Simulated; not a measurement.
# Sc2Si2Yb, PBE: a self-consistent calculation at fixed positions

Program: an electronic-structure code (development build), plane waves with its own PAW datasets. The cell is a crystal's, with a point defect. It was generated, and needn't be a real material.

## Input

Lengths are in Å, energies in eV and positions fractional. Keys for the starting density, mixing and convergence are left out.

```yaml
crystal:
  lattice:
    - [-0.012615, 4.147413, -0.005812]
    - [4.147862, -0.012615, -0.01417]
    - [2.093533, 2.078026, -7.60873]
  atoms:
    - { symbol: Sc, position: [0.51657, 0.995985, 0.987011] }
    - { symbol: Sc, position: [0.005955, 0.477161, 0.99681] }
    - { symbol: Si, position: [0.133559, 0.129875, 0.758855] }
    - { symbol: Si, position: [0.875242, 0.870837, 0.241312] }
    - { symbol: Yb, position: [0.676303, 0.658136, 0.656924] }
kpoints:
  mp_grid: { grid: [5, 5, 3], shift: [0.0, 0.5, 0.0] }
magnetization:
  spin_polarized: false
scf:
  occupations: { method: fermi_dirac }
  lower_state_search: "off"
hamiltonian:
  pseudopotentials: { kind: paw }
  xc: pbe
basis:
  ecutwfc: 420
```

## Result

- Free energy: -19338.2423 eV per cell, -3867.6485 eV per atom (its zero depends on the PAW datasets)
- Energy extrapolated to zero smearing: -19338.0996 eV per cell
- Valence electrons: 54
- k-points at the start of the run: 38
- Spin: not polarised

Electrons near each atom are the smooth valence density's integral over a sphere (radii in Å: Sc 1.40, Si 1.40, Yb 1.40). The spheres may overlap, only waves up to 11 Å⁻¹ are summed, and the values aren't ionic charges.

| Atom | Electrons |
|---|---|
| Sc 1 | 9.73 |
| Sc 2 | 9.72 |
| Si 3 | 3.41 |
| Si 4 | 3.06 |
| Yb 5 | 22.01 |

Long-wave Fourier components of the smooth valence density, as its integral over the cell times exp(-iG·r), in electrons:

| h k l | d, Å | Re | Im |
|---|---|---|---|
| 0 0 1 | 7.599 | 7.83 | 19.6 |
| 0 1 1 | 4.008 | -4.37 | -17.7 |
| 1 0 1 | 4.004 | -6.38 | -16.3 |
| 1 0 0 | 3.998 | -5.67 | 17.2 |
| 0 1 0 | 3.994 | -7.49 | 14.7 |
| 0 0 2 | 3.799 | 3.89 | -15.2 |
| 0 1 2 | 3.220 | 15.3 | 2.97 |
| 1 0 2 | 3.213 | 15.6 | 0.70 |
| 1 0 -1 | 3.205 | 15.3 | -1.13 |
| 0 1 -1 | 3.199 | 15.4 | -1.27 |
| 1 -1 0 | 2.942 | 5.99 | 0.02 |
| 1 1 1 | 2.924 | 5.91 | 0.01 |
| 1 -1 -1 | 2.746 | -21.3 | -9.51 |
| 1 -1 1 | 2.741 | -18.5 | 15.1 |

This state isn't known to be the ground state.
